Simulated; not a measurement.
# KH, a composed functional: a self-consistent calculation at fixed positions

Program: an electronic-structure code (development build), plane waves with its own PAW datasets. The cell is a known structure type with other elements put in, then strained and with its atoms displaced. It was generated, and needn't be a real material.

## Input

Lengths are in Å, energies in eV and positions fractional. Keys for the starting density, mixing and convergence are left out.

```yaml
crystal:
  lattice:
    - [-0.02819, 2.982046, 2.928161]
    - [2.953195, 0.031894, 2.868077]
    - [2.978084, 2.94685, 0.007005]
  atoms:
    - { symbol: K, position: [0.006221, 0.001982, 0.99376] }
    - { symbol: H, position: [0.501749, 0.488942, 0.491442] }
kpoints:
  mp_grid: { grid: [3, 3, 3], shift: [0, 0, 0] }
magnetization:
  spin_polarized: false
scf:
  occupations: { method: methfessel_paxton, width: 0.0297 }
hamiltonian:
  pseudopotentials: { kind: paw }
  xc: { preset: r2scan0, exx: 0.102 }
basis:
  ecutwfc: 500
```

## Result

The hybrid ran on the mesh above. Its free energy and density were then corrected to a 5×5×5 mesh, by adding the change that an r2SCAN run showed between the two meshes.

- Free energy: -1558.9402 eV per cell, -779.4701 eV per atom (its zero depends on the PAW datasets)
- Valence electrons: 10
- k-points at the start of the run: 14
- Spin: not polarised

Electrons near each atom are the smooth valence density's integral over a sphere (radii in Å: K 1.40, H 0.66). The spheres may overlap, only waves up to 11 Å⁻¹ are summed, and the values aren't ionic charges.

| Atom | Electrons |
|---|---|
| K 1 | 7.81 |
| H 2 | 0.60 |

Long-wave Fourier components of the smooth valence density, as its integral over the cell times exp(-iG·r), in electrons:

| h k l | d, Å | Re | Im |
|---|---|---|---|
| 1 0 0 | 3.443 | 4.68 | -0.21 |
| 1 1 1 | 3.399 | 4.65 | -0.17 |
| 0 0 1 | 3.388 | 4.64 | 0.17 |
| 0 1 0 | 3.349 | 4.60 | -0.13 |
| 0 1 1 | 2.979 | 5.88 | 0.24 |
| 1 0 1 | 2.948 | 5.83 | 0.04 |
| 1 1 0 | 2.894 | 5.71 | -0.20 |
| 1 -1 0 | 2.096 | 3.68 | -0.12 |
| 1 0 -1 | 2.095 | 3.66 | -0.28 |
| 1 1 2 | 2.095 | 3.67 | 0.17 |
| 2 1 1 | 2.089 | 3.65 | -0.12 |
| 1 2 1 | 2.057 | 3.55 | 0.01 |
| 0 1 -1 | 2.042 | 3.50 | -0.15 |
| 1 -1 -1 | 1.803 | 2.02 | -0.11 |

This state isn't known to be the ground state.
